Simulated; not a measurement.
# Co2, HSE06: a self-consistent calculation at fixed positions

Program: an electronic-structure code (development build), plane waves with its own PAW datasets. The cell is a known structure type with other elements put in, at an estimated volume. It was generated, and needn't be a real material.

## Input

Lengths are in Å, energies in eV and positions fractional. Keys for the starting density, mixing and convergence are left out.

```yaml
crystal:
  lattice:
    - [1.27665, 2.211221, 0.0]
    - [-1.27665, 2.211221, 0.0]
    - [0.0, 0.0, 4.031773]
  atoms:
    - { symbol: Co, position: [0.33333, 0.33334, 0.25] }
    - { symbol: Co, position: [0.66666, 0.66667, 0.75] }
kpoints:
  mp_grid: { grid: [5, 5, 3], shift: [0, 0, 0] }
magnetization:
  spin_polarized: false
scf:
  occupations: { method: fermi_dirac }
hamiltonian:
  pseudopotentials: { kind: paw }
  xc: hse06
basis:
  ecutwfc: 420
```

## Result

The hybrid ran on the mesh above. Its free energy and density were then corrected to a 8×8×5 mesh, by adding the change that a PBE run showed between the two meshes.

- Free energy: -10245.4229 eV per cell, -5122.7115 eV per atom (its zero depends on the PAW datasets)
- Valence electrons: 34
- k-points at the start of the run: 10
- Spin: not polarised

Electrons near each atom are the smooth valence density's integral over a sphere (radii in Å: Co 1.39). The spheres may overlap, only waves up to 11 Å⁻¹ are summed, and the values aren't ionic charges.

| Atom | Electrons |
|---|---|
| Co 1 | 16.95 |
| Co 2 | 16.95 |

Long-wave Fourier components of the smooth valence density, as its integral over the cell times exp(-iG·r), in electrons:

| h k l | d, Å | Re | Im |
|---|---|---|---|
| 1 1 0 | 2.211 | -10.3 | 0.00 |
| 0 1 0 | 2.211 | -10.3 | 0.00 |
| 1 0 0 | 2.211 | -10.3 | 0.00 |
| 0 0 2 | 2.016 | -19.2 | 0.00 |
| 1 1 1 | 1.939 | 16.1 | 0.00 |
| 1 1 -1 | 1.939 | -16.1 | 0.00 |
| 0 1 1 | 1.939 | -16.1 | 0.00 |
| 0 1 -1 | 1.939 | 16.1 | 0.00 |
| 1 0 1 | 1.939 | -16.1 | 0.00 |
| 1 0 -1 | 1.939 | 16.1 | 0.00 |
| 0 1 2 | 1.490 | 7.05 | 0.00 |
| 0 1 -2 | 1.490 | 7.05 | 0.00 |
| 1 0 2 | 1.490 | 7.05 | 0.00 |
| 1 0 -2 | 1.490 | 7.05 | 0.00 |

This state isn't known to be the ground state.
